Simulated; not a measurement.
# Au2Pt4, r2SCAN: a self-consistent calculation at fixed positions

Program: an electronic-structure code (development build), plane waves with its own PAW datasets. The cell is a known structure type with other elements put in, at an estimated volume. It was generated, and needn't be a real material.

## Input

Lengths are in Å, energies in eV and positions fractional. Keys for the starting density, mixing and convergence are left out.

```yaml
crystal:
  lattice:
    - [0.0, 3.64936, 3.64936]
    - [3.64936, 0.0, 3.64936]
    - [3.64936, 3.64936, 0.0]
  atoms:
    - { symbol: Au, position: [0.0, 0.0, 0.0] }
    - { symbol: Au, position: [0.25, 0.25, 0.25] }
    - { symbol: Pt, position: [0.625, 0.625, 0.625] }
    - { symbol: Pt, position: [0.125, 0.625, 0.625] }
    - { symbol: Pt, position: [0.625, 0.625, 0.125] }
    - { symbol: Pt, position: [0.625, 0.125, 0.625] }
kpoints:
  mp_grid: { grid: [4, 4, 4], shift: [0.0, 0.0, 0.0] }
magnetization:
  spin_polarized: false
scf:
  occupations: { method: fermi_dirac }
  lower_state_search: "off"
hamiltonian:
  pseudopotentials: { kind: paw }
  xc: r2scan
basis:
  ecutwfc: 500
```

## Result

- Free energy: -76472.4774 eV per cell, -12745.4129 eV per atom (its zero depends on the PAW datasets)
- Energy extrapolated to zero smearing: -76472.3935 eV per cell
- Valence electrons: 110
- k-points at the start of the run: 8
- Spin: not polarised

Electrons near each atom are the smooth valence density's integral over a sphere (radii in Å: Au 1.40, Pt 1.40). The spheres may overlap, only waves up to 11 Å⁻¹ are summed, and the values aren't ionic charges.

| Atom | Electrons |
|---|---|
| Au 1 | 17.75 |
| Au 2 | 17.75 |
| Pt 3 | 17.29 |
| Pt 4 | 17.29 |
| Pt 5 | 17.29 |
| Pt 6 | 17.29 |

Long-wave Fourier components of the smooth valence density, as its integral over the cell times exp(-iG·r), in electrons:

| h k l | d, Å | Re | Im |
|---|---|---|---|
| 0 1 0 | 4.214 | -4.74 | 4.74 |
| 1 0 0 | 4.214 | -4.74 | 4.74 |
| 0 0 1 | 4.214 | -4.74 | 4.74 |
| 1 1 1 | 4.214 | -4.74 | -4.74 |
| 0 1 -1 | 2.580 | 20.1 | 0.00 |
| 1 0 -1 | 2.580 | 20.1 | 0.00 |
| 1 -1 0 | 2.580 | 20.1 | 0.00 |
| 1 1 2 | 2.580 | 20.1 | 0.00 |
| 1 2 1 | 2.580 | 20.1 | 0.00 |
| 2 1 1 | 2.580 | 20.1 | 0.00 |
| 0 2 1 | 2.201 | 18.8 | 18.8 |
| 1 1 -1 | 2.201 | 18.8 | -18.8 |
| 1 2 0 | 2.201 | 18.8 | 18.8 |
| 1 -1 1 | 2.201 | 18.8 | -18.8 |

This state isn't known to be the ground state.
